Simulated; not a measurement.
# ClHfAl2P2, RPBE: a self-consistent calculation at fixed positions

Program: an electronic-structure code (development build), plane waves with its own PAW datasets. The cell is a stack of two films. It was generated, and needn't be a real material.

## Input

Lengths are in Å, energies in eV and positions fractional. Keys for the starting density, mixing and convergence are left out.

```yaml
crystal:
  lattice:
    - [4.240263, 0.007552, 0.109688]
    - [-0.006289, -3.647171, 0.053006]
    - [0.198387, -0.115121, 8.240178]
  atoms:
    - { symbol: Cl, position: [0.945303, 0.894616, 0.175563] }
    - { symbol: Hf, position: [0.444668, 0.441155, 0.162653] }
    - { symbol: Al, position: [0.85817, 0.349979, 0.616134] }
    - { symbol: Al, position: [0.333657, 0.871948, 0.900584] }
    - { symbol: P, position: [0.294898, 0.307742, 0.461871] }
    - { symbol: P, position: [0.813416, 0.874346, 0.748056] }
kpoints:
  mp_grid: { grid: [4, 5, 3], shift: [0.0, 0.5, 0.5] }
magnetization:
  spin_polarized: false
scf:
  occupations: { method: fermi_dirac }
  lower_state_search: "off"
hamiltonian:
  pseudopotentials: { kind: paw }
  xc: rpbe
basis:
  ecutwfc: 420
```

## Result

- Free energy: -19415.7009 eV per cell, -3235.9502 eV per atom (its zero depends on the PAW datasets)
- Energy extrapolated to zero smearing: -19415.6510 eV per cell
- Valence electrons: 49
- k-points at the start of the run: 31
- Spin: not polarised

Electrons near each atom are the smooth valence density's integral over a sphere (radii in Å: Cl 1.28, Hf 1.40, Al 1.40, P 1.39). The spheres may overlap, only waves up to 11 Å⁻¹ are summed, and the values aren't ionic charges.

| Atom | Electrons |
|---|---|
| Cl 1 | 6.29 |
| Hf 2 | 23.84 |
| Al 3 | 2.75 |
| Al 4 | 2.11 |
| P 5 | 4.53 |
| P 6 | 4.96 |

Long-wave Fourier components of the smooth valence density, as its integral over the cell times exp(-iG·r), in electrons:

| h k l | d, Å | Re | Im |
|---|---|---|---|
| 0 0 1 | 8.230 | 11.3 | -20.0 |
| 1 0 0 | 4.236 | -14.5 | -5.77 |
| 0 0 2 | 4.115 | -11.8 | -20.7 |
| 1 0 1 | 3.846 | -15.9 | 11.8 |
| 1 0 -1 | 3.692 | -0.43 | -15.0 |
| 0 1 0 | 3.646 | -13.5 | -4.87 |
| 0 1 1 | 3.369 | -11.6 | 14.3 |
| 0 1 -1 | 3.299 | -0.69 | -13.1 |
| 1 0 2 | 3.028 | 1.50 | 9.52 |
| 1 0 -2 | 2.881 | 7.01 | -12.2 |
| 1 -1 0 | 2.770 | 21.7 | -0.43 |
| 0 1 2 | 2.769 | 0.59 | 11.0 |
| 1 1 0 | 2.757 | 12.3 | 15.2 |
| 0 0 3 | 2.743 | -19.7 | -2.62 |

This state isn't known to be the ground state.
